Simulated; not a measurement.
# LaBe, PBEsol: a self-consistent calculation at fixed positions

Program: an electronic-structure code (development build), plane waves with its own PAW datasets. The cell is a known structure type with other elements put in, at an estimated volume. It was generated, and needn't be a real material.

## Input

Lengths are in Å, energies in eV and positions fractional. Keys for the starting density, mixing and convergence are left out.

```yaml
crystal:
  lattice:
    - [3.417587, 0.0, 0.0]
    - [0.0, 3.417587, 0.0]
    - [0.0, 0.0, 3.517792]
  atoms:
    - { symbol: La, position: [0.5, 0.5, 0.5] }
    - { symbol: Be, position: [0.0, 0.0, 0.0] }
kpoints:
  mp_grid: { grid: [5, 5, 5], shift: [0.0, 0.0, 0.5] }
magnetization:
  spin_polarized: false
scf:
  occupations: { method: fermi_dirac }
  lower_state_search: "off"
hamiltonian:
  pseudopotentials: { kind: paw }
  xc: pbesol
basis:
  ecutwfc: 420
```

## Result

- Free energy: -6251.1279 eV per cell, -3125.5639 eV per atom (its zero depends on the PAW datasets)
- Energy extrapolated to zero smearing: -6251.1018 eV per cell
- Valence electrons: 13
- k-points at the start of the run: 18
- Spin: not polarised

Electrons near each atom are the smooth valence density's integral over a sphere (radii in Å: La 1.40, Be 1.31). The spheres may overlap, only waves up to 11 Å⁻¹ are summed, and the values aren't ionic charges.

| Atom | Electrons |
|---|---|
| La 1 | 8.38 |
| Be 2 | 1.67 |

Long-wave Fourier components of the smooth valence density, as its integral over the cell times exp(-iG·r), in electrons:

| h k l | d, Å | Re | Im |
|---|---|---|---|
| 0 0 1 | 3.518 | -4.28 | 0.00 |
| 0 1 0 | 3.418 | -4.12 | 0.00 |
| 1 0 0 | 3.418 | -4.12 | 0.00 |
| 0 1 1 | 2.451 | 2.82 | 0.00 |
| 0 1 -1 | 2.451 | 2.82 | 0.00 |
| 1 0 1 | 2.451 | 2.82 | 0.00 |
| 1 0 -1 | 2.451 | 2.82 | 0.00 |
| 1 1 0 | 2.417 | 2.73 | 0.00 |
| 1 -1 0 | 2.417 | 2.73 | 0.00 |
| 1 1 1 | 1.992 | -1.47 | 0.00 |
| 1 1 -1 | 1.992 | -1.47 | 0.00 |
| 1 -1 1 | 1.992 | -1.47 | 0.00 |
| 1 -1 -1 | 1.992 | -1.47 | 0.00 |
| 0 0 2 | 1.759 | 0.70 | 0.00 |

This state isn't known to be the ground state.
